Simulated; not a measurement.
# ZnGa2S4, a composed functional: a self-consistent calculation at fixed positions

Program: an electronic-structure code (development build), plane waves with its own PAW datasets. The cell is a known structure type with other elements put in, at an estimated volume. It was generated, and needn't be a real material.

## Input

Lengths are in Å, energies in eV and positions fractional. Keys for the starting density, mixing and convergence are left out.

```yaml
crystal:
  lattice:
    - [0.0, 5.297973, 0.0]
    - [5.297973, 0.0, 0.0]
    - [2.648987, 2.648987, -4.92206]
  atoms:
    - { symbol: Zn, position: [0.0, 0.0, 0.0] }
    - { symbol: Ga, position: [0.5, 0.5, 0.0] }
    - { symbol: Ga, position: [0.75, 0.25, 0.5] }
    - { symbol: S, position: [0.4049, 0.4092, 0.7252] }
    - { symbol: S, position: [0.5908, 0.1301, 0.2748] }
    - { symbol: S, position: [0.8699, 0.8656, 0.7252] }
    - { symbol: S, position: [0.1344, 0.5951, 0.2748] }
kpoints:
  mp_grid: { grid: [4, 4, 4], shift: [0.0, 0.0, 0.5] }
magnetization:
  spin_polarized: false
scf:
  occupations: { method: fermi_dirac, width: 0.0597 }
  lower_state_search: "off"
hamiltonian:
  pseudopotentials: { kind: paw }
  xc:
    exchange: { pbe: { weight: 1.0, kappa: 0.782, mu: 0.1768 } }
    correlation: lyp
basis:
  ecutwfc: 420
```

## Result

- Free energy: -14408.9806 eV per cell, -2058.4258 eV per atom (its zero depends on the PAW datasets)
- Energy extrapolated to zero smearing: -14408.9806 eV per cell
- Valence electrons: 62
- k-points at the start of the run: 12
- Spin: not polarised

Electrons near each atom are the smooth valence density's integral over a sphere (radii in Å: Zn 1.40, Ga 1.40, S 1.32). The spheres may overlap, only waves up to 11 Å⁻¹ are summed, and the values aren't ionic charges.

| Atom | Electrons |
|---|---|
| Zn 1 | 11.25 |
| Ga 2 | 12.73 |
| Ga 3 | 12.72 |
| S 4 | 5.51 |
| S 5 | 5.51 |
| S 6 | 5.51 |
| S 7 | 5.51 |

Long-wave Fourier components of the smooth valence density, as its integral over the cell times exp(-iG·r), in electrons:

| h k l | d, Å | Re | Im |
|---|---|---|---|
| 0 0 1 | 4.922 | 7.43 | 0.00 |
| 0 1 0 | 4.665 | -2.15 | -10.6 |
| 0 1 1 | 4.665 | -2.15 | 10.6 |
| 1 0 0 | 4.665 | -2.15 | 10.6 |
| 1 0 1 | 4.665 | -2.15 | -10.6 |
| 1 -1 0 | 3.746 | 9.42 | 0.00 |
| 1 1 1 | 3.746 | 9.42 | 0.00 |
| 1 1 0 | 2.981 | 26.4 | 10.3 |
| 1 1 2 | 2.981 | 26.4 | -10.3 |
| 1 -1 1 | 2.981 | 26.4 | 10.3 |
| 1 -1 -1 | 2.981 | 26.4 | -10.3 |
| 0 1 2 | 2.790 | 0.39 | -8.62 |
| 0 1 -1 | 2.790 | 0.39 | 8.62 |
| 1 0 2 | 2.790 | 0.39 | 8.62 |

This state isn't known to be the ground state.
